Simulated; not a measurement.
# Ge2Ag2La2, a composed functional: a self-consistent calculation at fixed positions

Program: an electronic-structure code (development build), plane waves with its own PAW datasets. The cell is strained, with displaced atoms. It was generated, and needn't be a real material.

## Input

Lengths are in Å, energies in eV and positions fractional. Keys for the starting density, mixing and convergence are left out.

```yaml
crystal:
  lattice:
    - [2.30877, 3.993736, -0.004606]
    - [-2.304782, 3.991433, -0.003625]
    - [-0.001699, -0.008233, 7.981642]
  atoms:
    - { symbol: Ge, position: [0.386375, 0.291634, 0.443038] }
    - { symbol: Ge, position: [0.671328, 0.590377, 0.021261] }
    - { symbol: Ag, position: [0.34387, 0.361955, 0.038249] }
    - { symbol: Ag, position: [0.715007, 0.614228, 0.480086] }
    - { symbol: La, position: [0.891959, 0.0415, 0.239881] }
    - { symbol: La, position: [0.03148, 0.957578, 0.72923] }
kpoints:
  mp_grid: { grid: [5, 5, 3], shift: [0.5, 0.0, 0.5] }
magnetization:
  spin_polarized: false
scf:
  occupations: { method: gaussian, width: 0.0649 }
  lower_state_search: "off"
hamiltonian:
  pseudopotentials: { kind: paw }
  xc: { exchange: slater, correlation: vwn5 }
basis:
  ecutwfc: 420
```

## Result

- Free energy: -35504.5591 eV per cell, -5917.4265 eV per atom (its zero depends on the PAW datasets)
- Energy extrapolated to zero smearing: -35504.5589 eV per cell
- Valence electrons: 88
- k-points at the start of the run: 38
- Spin: not polarised

Electrons near each atom are the smooth valence density's integral over a sphere (radii in Å: Ge 1.40, Ag 1.40, La 1.40). The spheres may overlap, only waves up to 11 Å⁻¹ are summed, and the values aren't ionic charges.

| Atom | Electrons |
|---|---|
| Ge 1 | 13.05 |
| Ge 2 | 13.14 |
| Ag 3 | 18.35 |
| Ag 4 | 18.21 |
| La 5 | 8.42 |
| La 6 | 8.07 |

Long-wave Fourier components of the smooth valence density, as the integral over the cell of the density times exp(-iG·r), in electrons:

| h k l | d, Å | Re | Im |
|---|---|---|---|
| 0 0 1 | 7.982 | -0.27 | -13.0 |
| 1 0 0 | 3.997 | -15.0 | 7.39 |
| 0 1 0 | 3.993 | -21.8 | -6.39 |
| 1 1 0 | 3.993 | -5.63 | 2.97 |
| 0 0 2 | 3.991 | 35.2 | -1.09 |
| 1 0 -1 | 3.575 | -4.47 | -15.6 |
| 1 1 -1 | 3.574 | 0.74 | 2.21 |
| 0 1 -1 | 3.572 | 2.01 | -10.1 |
| 1 0 1 | 3.571 | -0.43 | -2.13 |
| 0 1 1 | 3.570 | -11.9 | 0.95 |
| 1 1 1 | 3.568 | 11.6 | 9.75 |
| 1 0 -2 | 2.826 | -22.9 | 6.67 |
| 1 1 -2 | 2.825 | -19.1 | -0.55 |
| 0 1 -2 | 2.824 | -33.0 | -3.01 |

This state isn't known to be the ground state.
